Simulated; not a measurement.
# Bi2Sr2S2Cu2, r2SCAN: a self-consistent calculation at fixed positions

Program: an electronic-structure code (development build), plane waves with its own PAW datasets. The cell is a known structure type with other elements put in, then strained and with its atoms displaced. It was generated, and needn't be a real material.

## Input

Lengths are in Å, energies in eV and positions fractional. Keys for the starting density, mixing and convergence are left out.

```yaml
crystal:
  lattice:
    - [4.21843, 0.002133, 0.002041]
    - [0.002133, 4.151669, 0.039324]
    - [0.004441, 0.085578, 9.138449]
  atoms:
    - { symbol: Bi, position: [0.244234, 0.7871, 0.497648] }
    - { symbol: Bi, position: [0.74701, 0.247456, 0.504642] }
    - { symbol: Sr, position: [0.241968, 0.244026, 0.160356] }
    - { symbol: Sr, position: [0.755367, 0.756261, 0.825798] }
    - { symbol: S, position: [0.230031, 0.212019, 0.677835] }
    - { symbol: S, position: [0.747995, 0.751663, 0.326299] }
    - { symbol: Cu, position: [0.256522, 0.760411, 0.000507] }
    - { symbol: Cu, position: [0.731897, 0.238449, 0.994186] }
kpoints:
  mp_grid: { grid: [4, 4, 2], shift: [0.5, 0.5, 0.0] }
magnetization:
  spin_polarized: false
scf:
  occupations: { method: fermi_dirac }
  lower_state_search: "off"
hamiltonian:
  pseudopotentials: { kind: paw }
  xc: r2scan
basis:
  ecutwfc: 500
```

## Result

- Free energy: -47000.2664 eV per cell, -5875.0333 eV per atom (its zero depends on the PAW datasets)
- Energy extrapolated to zero smearing: -47000.1937 eV per cell
- Valence electrons: 100
- k-points at the start of the run: 16
- Spin: not polarised

Electrons near each atom are the smooth valence density's integral over a sphere (radii in Å: Bi 1.40, Sr 1.40, S 1.32, Cu 1.40). The spheres may overlap, only waves up to 11 Å⁻¹ are summed, and the values aren't ionic charges.

| Atom | Electrons |
|---|---|
| Bi 1 | 13.17 |
| Bi 2 | 13.12 |
| Sr 3 | 8.37 |
| Sr 4 | 8.35 |
| S 5 | 5.60 |
| S 6 | 5.55 |
| Cu 7 | 18.66 |
| Cu 8 | 18.65 |

Long-wave Fourier components of the smooth valence density, as its integral over the cell times exp(-iG·r), in electrons:

| h k l | d, Å | Re | Im |
|---|---|---|---|
| 0 0 1 | 9.137 | 13.2 | 1.26 |
| 0 0 2 | 4.569 | 43.7 | 0.34 |
| 1 0 0 | 4.218 | -1.35 | -0.03 |
| 0 1 0 | 4.151 | 6.35 | -0.13 |
| 1 0 1 | 3.831 | -7.35 | -0.32 |
| 1 0 -1 | 3.829 | 2.20 | -0.94 |
| 0 1 1 | 3.807 | -3.10 | 0.48 |
| 0 1 -1 | 3.753 | 2.28 | -1.07 |
| 0 1 2 | 3.102 | -8.75 | -1.15 |
| 1 0 2 | 3.101 | -15.7 | -1.26 |
| 1 0 -2 | 3.098 | 10.6 | -0.28 |
| 0 0 3 | 3.046 | 9.32 | 0.40 |
| 0 1 -2 | 3.044 | 15.2 | -0.46 |
| 1 1 0 | 2.960 | 29.9 | -1.14 |

This state isn't known to be the ground state.
